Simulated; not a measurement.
# PtV3Cu2As2Mg2, r2SCAN +U: a self-consistent calculation at fixed positions

Program: an electronic-structure code (development build), plane waves with its own PAW datasets. The cell is a stack of two films. It was generated, and needn't be a real material.

## Input

Lengths are in Å, energies in eV and positions fractional. Keys for the starting density, mixing and convergence are left out.

```yaml
crystal:
  lattice:
    - [3.830023, 0.005221, -0.003583]
    - [-0.005221, -3.838208, -0.001645]
    - [-0.010059, 0.004617, 10.786744]
  atoms:
    - { symbol: Pt, position: [0.991223, 0.08282, 0.26592] }
    - { symbol: V, position: [0.487327, 0.60113, 0.294943], spin: 2.0 }
    - { symbol: V, position: [0.475551, 0.00448, 0.118536], spin: 2.0 }
    - { symbol: V, position: [0.064154, 0.537566, 0.097923], spin: 2.0 }
    - { symbol: Cu, position: [0.422067, 0.037164, 0.692596], spin: 1.0 }
    - { symbol: Cu, position: [0.924866, 0.545916, 0.700393], spin: 1.0 }
    - { symbol: As, position: [0.384483, 0.582649, 0.492875] }
    - { symbol: As, position: [0.94743, 0.063132, 0.867471] }
    - { symbol: Mg, position: [0.455496, 0.642545, 0.821956] }
    - { symbol: Mg, position: [0.932023, 0.051672, 0.53899] }
kpoints:
  mp_grid: { grid: [5, 5, 2], shift: [0.5, 0.0, 0.5] }
magnetization:
  spin_polarized: true
scf:
  occupations: { method: gaussian, width: 0.2273 }
hamiltonian:
  pseudopotentials: { kind: paw }
  xc: r2scan
  hubbard:
    projectors: all-electron-ortho-atomic
    sites:
      - { species: Cu, l: d, u: 3.29, j: 0.85 }
      - { species: V, l: d, u: 2.75, j: 0.57 }
basis:
  ecutwfc: 500
```

## Result

- Free energy: -48125.0108 eV per cell, -4812.5011 eV per atom (its zero depends on the PAW datasets)
- Energy extrapolated to zero smearing: -48124.9650 eV per cell
- Valence electrons: 145
- k-points at the start of the run: 25
- Spin: collinear
- Total spin moment of the cell: about 2.1 μB

Electrons near each atom are the smooth valence density's integral over a sphere (radii in Å: Pt 1.40, V 1.40, Cu 1.40, As 1.40, Mg 1.40). The spheres may overlap, only waves up to 11 Å⁻¹ are summed, and the values aren't ionic charges. The spin moments are the program's own, from other spheres that don't overlap.

| Atom | Electrons | Spin moment, μB |
|---|---|---|
| Pt 1 | 17.31 | -0.02 |
| V 2 | 12.43 | 1.74 |
| V 3 | 12.40 | -2.08 |
| V 4 | 12.19 | 2.07 |
| Cu 5 | 18.86 | 0.00 |
| Cu 6 | 18.82 | 0.00 |
| As 7 | 14.34 | -0.04 |
| As 8 | 14.22 | 0.00 |
| Mg 9 | 9.66 | 0.00 |
| Mg 10 | 9.21 | -0.01 |

Long-wave Fourier components of the smooth valence density, as its integral over the cell times exp(-iG·r), in electrons:

| h k l | d, Å | Re | Im |
|---|---|---|---|
| 0 0 1 | 10.787 | -7.95 | 11.2 |
| 0 0 2 | 5.393 | -32.9 | -17.3 |
| 0 1 0 | 3.838 | 7.23 | 7.09 |
| 1 0 0 | 3.830 | 4.63 | -8.50 |
| 0 1 -1 | 3.617 | 9.29 | -3.73 |
| 0 1 1 | 3.615 | 5.29 | -2.10 |
| 1 0 -1 | 3.611 | 12.7 | 0.93 |
| 1 0 1 | 3.607 | 2.70 | 3.83 |
| 0 0 3 | 3.596 | -4.60 | -6.13 |
| 0 1 -2 | 3.128 | -4.57 | 2.63 |
| 0 1 2 | 3.126 | -8.02 | -0.72 |
| 1 0 -2 | 3.126 | 3.35 | -5.05 |
| 1 0 2 | 3.120 | -6.07 | -4.67 |
| 1 -1 0 | 2.715 | -4.12 | 17.5 |

This state isn't known to be the ground state.
